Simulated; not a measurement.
# Mo6CaTe8, PBE: a self-consistent calculation at fixed positions

Program: an electronic-structure code (development build), plane waves with its own PAW datasets. The cell is a slab in vacuum. It was generated, and needn't be a real material.

## Input

Lengths are in Å, energies in eV and positions fractional. Keys for the starting density, mixing and convergence are left out.

```yaml
crystal:
  lattice:
    - [7.134608, 0.0, 0.0]
    - [-0.006119, 7.143483, 0.0]
    - [0.0, 0.0, 18.807405]
  atoms:
    - { symbol: Mo, position: [0.39836, 0.553805, 0.340204] }
    - { symbol: Mo, position: [0.197072, 0.444753, 0.088968] }
    - { symbol: Mo, position: [0.519586, 0.296029, 0.026463] }
    - { symbol: Mo, position: [0.580828, 0.415688, 0.173854] }
    - { symbol: Mo, position: [0.797641, 0.584386, 0.0653] }
    - { symbol: Mo, position: [0.443785, 0.716063, 0.10969] }
    - { symbol: Ca, position: [0.016336, 0.024196, 0.267547] }
    - { symbol: Te, position: [0.735722, 0.361923, 0.28761] }
    - { symbol: Te, position: [0.14017, 0.805661, 0.022612] }
    - { symbol: Te, position: [0.392894, 0.090675, 0.169267] }
    - { symbol: Te, position: [0.233946, 0.626976, 0.236139] }
    - { symbol: Te, position: [0.895795, 0.258389, 0.125426] }
    - { symbol: Te, position: [0.633134, 0.887464, 0.344173] }
    - { symbol: Te, position: [0.282016, 0.199863, 0.341721] }
    - { symbol: Te, position: [0.770122, 0.798078, 0.164225] }
kpoints:
  mp_grid: { grid: [3, 3, 1], shift: [0.5, 0.0, 0.0] }
magnetization:
  spin_polarized: false
scf:
  occupations: { method: fermi_dirac }
  lower_state_search: "off"
hamiltonian:
  pseudopotentials: { kind: paw }
  xc: pbe
basis:
  ecutwfc: 420
```

## Result

- Free energy: -87383.0106 eV per cell, -5825.5340 eV per atom (its zero depends on the PAW datasets)
- Energy extrapolated to zero smearing: -87382.7529 eV per cell
- Valence electrons: 222
- k-points at the start of the run: 5
- Spin: not polarised

Electrons near each atom are the smooth valence density's integral over a sphere (radii in Å: Mo 1.40, Ca 1.40, Te 1.40). The spheres may overlap, only waves up to 11 Å⁻¹ are summed, and the values aren't ionic charges.

| Atom | Electrons |
|---|---|
| Mo 1 | 12.62 |
| Mo 2 | 12.50 |
| Mo 3 | 12.27 |
| Mo 4 | 12.83 |
| Mo 5 | 12.68 |
| Mo 6 | 12.68 |
| Ca 7 | 8.54 |
| Te 8 | 14.23 |
| Te 9 | 14.07 |
| Te 10 | 14.11 |
| Te 11 | 14.31 |
| Te 12 | 14.27 |
| Te 13 | 14.01 |
| Te 14 | 14.18 |
| Te 15 | 14.33 |

Long-wave Fourier components of the smooth valence density, as its integral over the cell times exp(-iG·r), in electrons:

| h k l | d, Å | Re | Im |
|---|---|---|---|
| 0 0 1 | 18.807 | 69.0 | -155 |
| 0 0 2 | 9.404 | -33.1 | -48.6 |
| 0 1 0 | 7.144 | -25.9 | -0.97 |
| 1 0 0 | 7.135 | -29.7 | -5.33 |
| 0 1 1 | 6.678 | -24.3 | 22.4 |
| 0 1 -1 | 6.678 | -14.8 | -8.08 |
| 1 0 1 | 6.671 | 5.03 | 25.2 |
| 1 0 -1 | 6.671 | 4.80 | -23.1 |
| 0 0 3 | 6.269 | 18.0 | -28.2 |
| 0 1 2 | 5.688 | 0.89 | 26.6 |
| 0 1 -2 | 5.688 | -9.92 | -9.57 |
| 1 0 2 | 5.684 | 20.5 | -12.2 |
| 1 0 -2 | 5.684 | 0.21 | 1.59 |
| 1 -1 0 | 5.050 | 8.09 | -5.40 |

This state isn't known to be the ground state.
